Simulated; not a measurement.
# TmRh2Si2, r2SCAN +U: a self-consistent calculation at fixed positions

Program: an electronic-structure code (development build), plane waves with its own PAW datasets. The cell is a known structure type with other elements put in, then strained and with its atoms displaced. It was generated, and needn't be a real material.

## Input

Lengths are in Å, energies in eV and positions fractional. Keys for the starting density, mixing and convergence are left out.

```yaml
crystal:
  lattice:
    - [-0.017175, 4.054351, -0.005759]
    - [4.04801, -0.017175, 0.026462]
    - [1.982433, 2.025766, -5.07375]
  atoms:
    - { symbol: Tm, position: [0.941826, 0.907162, 0.006071] }
    - { symbol: Rh, position: [0.822066, 0.240397, 0.492338] }
    - { symbol: Rh, position: [0.259202, 0.757272, 0.462856] }
    - { symbol: Si, position: [0.330643, 0.397552, 0.259629] }
    - { symbol: Si, position: [0.591382, 0.714512, 0.733973] }
kpoints:
  mp_grid: { grid: [5, 5, 4], shift: [0.0, 0.0, 0.5] }
magnetization:
  spin_polarized: true
scf:
  occupations: { method: cold, width: 0.0532 }
hamiltonian:
  pseudopotentials: { kind: paw }
  xc: r2scan
  hubbard: { projectors: atomic, sites: [{ species: Tm, l: f, u_eff: 6.78 }] }
basis:
  ecutwfc: 500
```

## Result

- Free energy: -27033.5485 eV per cell, -5406.7097 eV per atom (its zero depends on the PAW datasets)
- Energy extrapolated to zero smearing: -27033.5486 eV per cell
- Valence electrons: 65
- k-points at the start of the run: 50
- Spin: collinear
- Total spin moment of the cell: about 2.1 μB

Electrons near each atom are the smooth valence density's integral over a sphere (radii in Å: Tm 1.40, Rh 1.40, Si 1.40). The spheres may overlap, only waves up to 11 Å⁻¹ are summed, and the values aren't ionic charges. The spin moments are the program's own, from other spheres that don't overlap.

| Atom | Electrons | Spin moment, μB |
|---|---|---|
| Tm 1 | 20.71 | 2.03 |
| Rh 2 | 16.95 | 0.00 |
| Rh 3 | 16.76 | 0.00 |
| Si 4 | 4.74 | 0.00 |
| Si 5 | 4.02 | 0.00 |

Eigenvalues of the Hubbard occupation matrices (spin up; spin down):

- Tm 1 4f: 1.00 1.00 1.00 1.00 1.00 1.00 1.00; 0.01 0.01 1.00 1.00 1.00 1.00 1.00

Long-wave Fourier components of the smooth valence density, as its integral over the cell times exp(-iG·r), in electrons:

| h k l | d, Å | Re | Im |
|---|---|---|---|
| 0 0 1 | 5.084 | -9.22 | -4.78 |
| 0 1 0 | 3.777 | 14.1 | 10.4 |
| 1 0 1 | 3.769 | 6.98 | 5.85 |
| 1 0 0 | 3.762 | 18.7 | 4.42 |
| 0 1 1 | 3.744 | 13.2 | 10.2 |
| 1 -1 0 | 2.877 | -3.11 | 3.17 |
| 1 1 1 | 2.852 | -8.93 | 13.9 |
| 0 1 -1 | 2.615 | 9.91 | 8.26 |
| 1 0 2 | 2.604 | 21.6 | 4.55 |
| 1 0 -1 | 2.597 | 12.2 | 6.58 |
| 0 1 2 | 2.582 | 10.8 | 5.82 |
| 0 0 2 | 2.542 | 29.8 | 3.92 |
| 1 -1 1 | 2.516 | 30.0 | -5.87 |
| 1 1 0 | 2.495 | 24.9 | 6.84 |

This state isn't known to be the ground state. An open f shell has many self-consistent states, and a run often ends in a higher one.
